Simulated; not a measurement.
# Te6Cr2Si2, r2SCAN: a self-consistent calculation at fixed positions

Program: an electronic-structure code (development build), plane waves with its own PAW datasets. The cell is a known structure type with other elements put in, then strained and with its atoms displaced. It was generated, and needn't be a real material.

## Input

Lengths are in Å, energies in eV and positions fractional. Keys for the starting density, mixing and convergence are left out.

```yaml
crystal:
  lattice:
    - [6.80464, -0.072799, 0.145775]
    - [-3.465366, 6.175924, 0.066793]
    - [-3.27744, 2.24433, 6.901417]
  atoms:
    - { symbol: Te, position: [0.895716, 0.727836, 0.755082] }
    - { symbol: Te, position: [0.300708, 0.458753, 0.744382] }
    - { symbol: Te, position: [0.543435, 0.078618, 0.775902] }
    - { symbol: Te, position: [0.102259, 0.280865, 0.25789] }
    - { symbol: Te, position: [0.714492, 0.528004, 0.273069] }
    - { symbol: Te, position: [0.462444, 0.924522, 0.256335] }
    - { symbol: Cr, position: [0.327347, 0.66865, 0.981386] }
    - { symbol: Cr, position: [0.65073, 0.313655, 0.002696] }
    - { symbol: Si, position: [0.04944, 0.951048, 0.181325] }
    - { symbol: Si, position: [0.920905, 0.049925, 0.814475] }
kpoints:
  mp_grid: { grid: [3, 3, 3], shift: [0.5, 0.5, 0.5] }
magnetization:
  spin_polarized: false
scf:
  occupations: { method: fermi_dirac }
  lower_state_search: "off"
hamiltonian:
  pseudopotentials: { kind: paw }
  xc: r2scan
basis:
  ecutwfc: 500
```

## Result

- Free energy: -50009.8179 eV per cell, -5000.9818 eV per atom (its zero depends on the PAW datasets)
- Energy extrapolated to zero smearing: -50009.5897 eV per cell
- Valence electrons: 132
- k-points at the start of the run: 14
- Spin: not polarised

Electrons near each atom are the smooth valence density's integral over a sphere (radii in Å: Te 1.40, Cr 1.40, Si 1.40). The spheres may overlap, only waves up to 11 Å⁻¹ are summed, and the values aren't ionic charges.

| Atom | Electrons |
|---|---|
| Te 1 | 14.16 |
| Te 2 | 14.06 |
| Te 3 | 14.19 |
| Te 4 | 14.12 |
| Te 5 | 14.02 |
| Te 6 | 14.08 |
| Cr 7 | 13.02 |
| Cr 8 | 13.11 |
| Si 9 | 3.17 |
| Si 10 | 3.26 |

Long-wave Fourier components of the smooth valence density, as its integral over the cell times exp(-iG·r), in electrons:

| h k l | d, Å | Re | Im |
|---|---|---|---|
| 0 0 1 | 6.917 | 26.9 | 1.26 |
| 0 1 0 | 5.809 | -12.5 | -1.84 |
| 1 0 0 | 5.758 | -19.7 | 0.54 |
| 1 -1 -1 | 5.744 | -15.8 | -2.45 |
| 0 1 1 | 5.391 | -12.8 | -1.11 |
| 1 -1 0 | 5.231 | -10.0 | -0.28 |
| 1 0 -1 | 4.996 | -14.0 | 0.98 |
| 1 0 1 | 4.014 | -8.67 | -2.18 |
| 1 -1 -2 | 3.896 | -12.0 | 3.40 |
| 0 1 -1 | 3.873 | 2.58 | -0.90 |
| 1 -2 -1 | 3.539 | -12.7 | -2.71 |
| 0 1 2 | 3.514 | -6.04 | 0.10 |
| 1 1 0 | 3.470 | -6.81 | 3.54 |
| 0 0 2 | 3.459 | -43.3 | 10.1 |

This state isn't known to be the ground state.
